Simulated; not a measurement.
# DySb2Pb2Au2Y2, BLYP: a self-consistent calculation at fixed positions

Program: an electronic-structure code (development build), plane waves with its own PAW datasets. The cell is a stack of two films. It was generated, and needn't be a real material.

## Input

Lengths are in Å, energies in eV and positions fractional. Keys for the starting density, mixing and convergence are left out.

```yaml
crystal:
  lattice:
    - [4.699078, -0.00385, -0.007231]
    - [2.352873, -4.088953, -0.002073]
    - [-0.018309, -0.004511, 11.936194]
  atoms:
    - { symbol: Dy, position: [0.895376, 0.290214, 0.128959] }
    - { symbol: Sb, position: [0.262234, 0.52739, 0.222556] }
    - { symbol: Sb, position: [0.544489, 0.940363, 0.087279] }
    - { symbol: Pb, position: [0.660304, 0.622246, 0.596646] }
    - { symbol: Pb, position: [0.063379, 0.028272, 0.917863] }
    - { symbol: Au, position: [0.664019, 0.693008, 0.37012] }
    - { symbol: Au, position: [0.04966, 0.982252, 0.705929] }
    - { symbol: "Y", position: [0.041246, 0.997867, 0.461644] }
    - { symbol: "Y", position: [0.29009, 0.400921, 0.769839] }
kpoints:
  mp_grid: { grid: [5, 5, 2], shift: [0.0, 0.5, 0.0] }
magnetization:
  spin_polarized: true
scf:
  occupations: { method: fermi_dirac, width: 0.0563 }
hamiltonian:
  pseudopotentials: { kind: paw }
  xc: blyp
basis:
  ecutwfc: 420
```

## Result

- Free energy: -81572.3968 eV per cell, -9063.5996 eV per atom (its zero depends on the PAW datasets)
- Energy extrapolated to zero smearing: -81572.3527 eV per cell
- Valence electrons: 138
- k-points at the start of the run: 26
- Spin: collinear
- Total spin moment of the cell: about 4.7 μB

Electrons near each atom are the smooth valence density's integral over a sphere (radii in Å: Dy 1.40, Sb 1.40, Pb 1.40, Au 1.40, Y 1.40). The spheres may overlap, only waves up to 11 Å⁻¹ are summed, and the values aren't ionic charges. The spin moments are the program's own, from other spheres that don't overlap.

| Atom | Electrons | Spin moment, μB |
|---|---|---|
| Dy 1 | 18.34 | 4.57 |
| Sb 2 | 13.32 | 0.00 |
| Sb 3 | 13.44 | 0.00 |
| Pb 4 | 12.29 | 0.00 |
| Pb 5 | 12.39 | 0.00 |
| Au 6 | 17.97 | 0.00 |
| Au 7 | 18.24 | 0.00 |
| Y 8 | 8.94 | 0.00 |
| Y 9 | 9.06 | 0.01 |

Long-wave Fourier components of the smooth valence density, as its integral over the cell times exp(-iG·r), in electrons:

| h k l | d, Å | Re | Im |
|---|---|---|---|
| 0 0 1 | 11.936 | 2.34 | -9.35 |
| 0 0 2 | 5.968 | -12.9 | -20.0 |
| 0 1 0 | 4.087 | 8.78 | 7.58 |
| 1 1 0 | 4.077 | 13.3 | -28.6 |
| 1 0 0 | 4.071 | 15.7 | 5.19 |
| 0 0 3 | 3.979 | -0.96 | -22.1 |
| 0 1 1 | 3.868 | 12.5 | -4.45 |
| 0 1 -1 | 3.866 | 7.53 | -41.7 |
| 1 1 -1 | 3.861 | 3.73 | -12.0 |
| 1 0 -1 | 3.857 | -8.14 | -23.1 |
| 1 1 1 | 3.855 | -4.89 | 22.5 |
| 1 0 1 | 3.849 | 19.5 | 5.13 |
| 0 1 2 | 3.373 | 1.58 | 5.11 |
| 0 1 -2 | 3.371 | 28.1 | 1.81 |

This state isn't known to be the ground state. An open f shell has many self-consistent states, and a run often ends in a higher one.
